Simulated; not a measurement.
# B3KBa4N6, PBE: a self-consistent calculation at fixed positions

Program: an electronic-structure code (development build), plane waves with its own PAW datasets. The cell is a slab in vacuum. It was generated, and needn't be a real material.

## Input

Lengths are in Å, energies in eV and positions fractional. Keys for the starting density, mixing and convergence are left out.

```yaml
crystal:
  lattice:
    - [7.07481, 0.0, 0.0]
    - [-2.538817, 6.711598, 0.0]
    - [0.0, 0.0, 16.119858]
  atoms:
    - { symbol: B, position: [0.229439, 0.227124, 0.194941] }
    - { symbol: B, position: [0.967597, 0.464419, 0.030035] }
    - { symbol: B, position: [0.46822, 0.959678, 0.030584] }
    - { symbol: K, position: [0.734558, 0.728857, 0.198274] }
    - { symbol: Ba, position: [0.452671, 0.459189, 0.028045] }
    - { symbol: Ba, position: [0.955555, 0.958292, 0.028399] }
    - { symbol: Ba, position: [0.738884, 0.22489, 0.198041] }
    - { symbol: Ba, position: [0.229663, 0.722351, 0.195237] }
    - { symbol: "N", position: [0.07298, 0.059924, 0.194559] }
    - { symbol: "N", position: [0.590132, 0.904491, 0.308557] }
    - { symbol: "N", position: [0.398328, 0.400376, 0.196766] }
    - { symbol: "N", position: [0.880027, 0.551255, 0.085653] }
    - { symbol: "N", position: [0.917462, 0.571587, 0.307521] }
    - { symbol: "N", position: [0.554039, 0.892567, 0.086895] }
kpoints:
  mp_grid: { grid: [3, 3, 1], shift: [0.5, 0.5, 0.0] }
magnetization:
  spin_polarized: false
scf:
  occupations: { method: gaussian, width: 0.0255 }
  lower_state_search: "off"
hamiltonian:
  pseudopotentials: { kind: paw }
  xc: pbe
basis:
  ecutwfc: 420
```

## Result

- Free energy: -28103.6064 eV per cell, -2007.4005 eV per atom (its zero depends on the PAW datasets)
- Energy extrapolated to zero smearing: -28103.5944 eV per cell
- Valence electrons: 88
- k-points at the start of the run: 5
- Spin: not polarised

Electrons near each atom are the smooth valence density's integral over a sphere (radii in Å: B 1.15, K 1.40, Ba 1.40, N 1.02). The spheres may overlap, only waves up to 11 Å⁻¹ are summed, and the values aren't ionic charges.

| Atom | Electrons |
|---|---|
| B 1 | 4.33 |
| B 2 | 3.25 |
| B 3 | 3.56 |
| K 4 | 7.99 |
| Ba 5 | 7.33 |
| Ba 6 | 7.34 |
| Ba 7 | 7.36 |
| Ba 8 | 7.37 |
| N 9 | 5.02 |
| N 10 | 4.27 |
| N 11 | 4.93 |
| N 12 | 4.99 |
| N 13 | 4.28 |
| N 14 | 5.11 |

Long-wave Fourier components of the smooth valence density, as its integral over the cell times exp(-iG·r), in electrons:

| h k l | d, Å | Re | Im |
|---|---|---|---|
| 0 0 1 | 16.120 | 42.5 | -57.5 |
| 0 0 2 | 8.060 | -11.1 | -32.9 |
| 0 1 0 | 6.712 | -1.40 | 9.96 |
| 1 0 0 | 6.617 | -0.41 | 9.84 |
| 0 1 1 | 6.196 | 6.68 | 3.26 |
| 0 1 -1 | 6.196 | -7.91 | 1.39 |
| 1 0 1 | 6.122 | 6.68 | 1.99 |
| 1 0 -1 | 6.122 | -7.95 | 1.96 |
| 1 -1 0 | 5.862 | 4.88 | 1.22 |
| 1 -1 1 | 5.509 | 8.46 | 0.07 |
| 1 -1 -1 | 5.509 | 6.98 | 0.61 |
| 0 0 3 | 5.373 | -4.09 | 2.55 |
| 0 1 2 | 5.158 | 1.22 | -1.25 |
| 0 1 -2 | 5.158 | -1.04 | -2.18 |

This state isn't known to be the ground state.
